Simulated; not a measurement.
# HgCo3N, r2SCAN: a self-consistent calculation at fixed positions

Program: an electronic-structure code (development build), plane waves with its own PAW datasets. The cell is a known structure type with other elements put in, then strained and with its atoms displaced. It was generated, and needn't be a real material.

## Input

Lengths are in Å, energies in eV and positions fractional. Keys for the starting density, mixing and convergence are left out.

```yaml
crystal:
  lattice:
    - [3.849447, -0.014078, -0.004625]
    - [-0.014078, 3.866114, 0.009524]
    - [-0.004625, 0.009524, 3.865152]
  atoms:
    - { symbol: Hg, position: [0.989905, 0.99825, 0.996784] }
    - { symbol: Co, position: [0.000824, 0.501984, 0.493819] }
    - { symbol: Co, position: [0.509035, 0.008622, 0.504698] }
    - { symbol: Co, position: [0.496952, 0.50023, 0.991009] }
    - { symbol: "N", position: [0.503022, 0.503637, 0.510151] }
kpoints:
  mp_grid: { grid: [5, 5, 5], shift: [0.0, 0.5, 0.5] }
magnetization:
  spin_polarized: false
scf:
  occupations: { method: fermi_dirac }
  lower_state_search: "off"
hamiltonian:
  pseudopotentials: { kind: paw }
  xc: r2scan
basis:
  ecutwfc: 500
```

## Result

- Free energy: -29605.7201 eV per cell, -5921.1440 eV per atom (its zero depends on the PAW datasets)
- Energy extrapolated to zero smearing: -29605.6014 eV per cell
- Valence electrons: 76
- k-points at the start of the run: 63
- Spin: not polarised

Electrons near each atom are the smooth valence density's integral over a sphere (radii in Å: Hg 1.40, Co 1.39, N 1.02). The spheres may overlap, only waves up to 11 Å⁻¹ are summed, and the values aren't ionic charges.

| Atom | Electrons |
|---|---|
| Hg 1 | 18.89 |
| Co 2 | 17.17 |
| Co 3 | 17.15 |
| Co 4 | 17.17 |
| N 5 | 5.09 |

Long-wave Fourier components of the smooth valence density, as its integral over the cell times exp(-iG·r), in electrons:

| h k l | d, Å | Re | Im |
|---|---|---|---|
| 0 1 0 | 3.866 | -3.03 | -0.32 |
| 0 0 1 | 3.865 | -3.01 | 1.22 |
| 1 0 0 | 3.849 | -3.02 | 1.47 |
| 0 1 1 | 2.740 | 2.56 | 0.75 |
| 1 -1 0 | 2.738 | 2.50 | 0.81 |
| 1 0 -1 | 2.731 | 2.50 | 1.30 |
| 0 1 -1 | 2.727 | 2.49 | 0.41 |
| 1 0 1 | 2.724 | 2.43 | -1.66 |
| 1 1 0 | 2.718 | 2.51 | 2.48 |
| 1 -1 -1 | 2.240 | 38.2 | -0.31 |
| 1 -1 1 | 2.229 | 38.0 | 1.77 |
| 1 1 1 | 2.225 | 37.8 | 0.65 |
| 1 1 -1 | 2.221 | 37.9 | -1.42 |
| 0 2 0 | 1.933 | 37.1 | -1.21 |

This state isn't known to be the ground state.
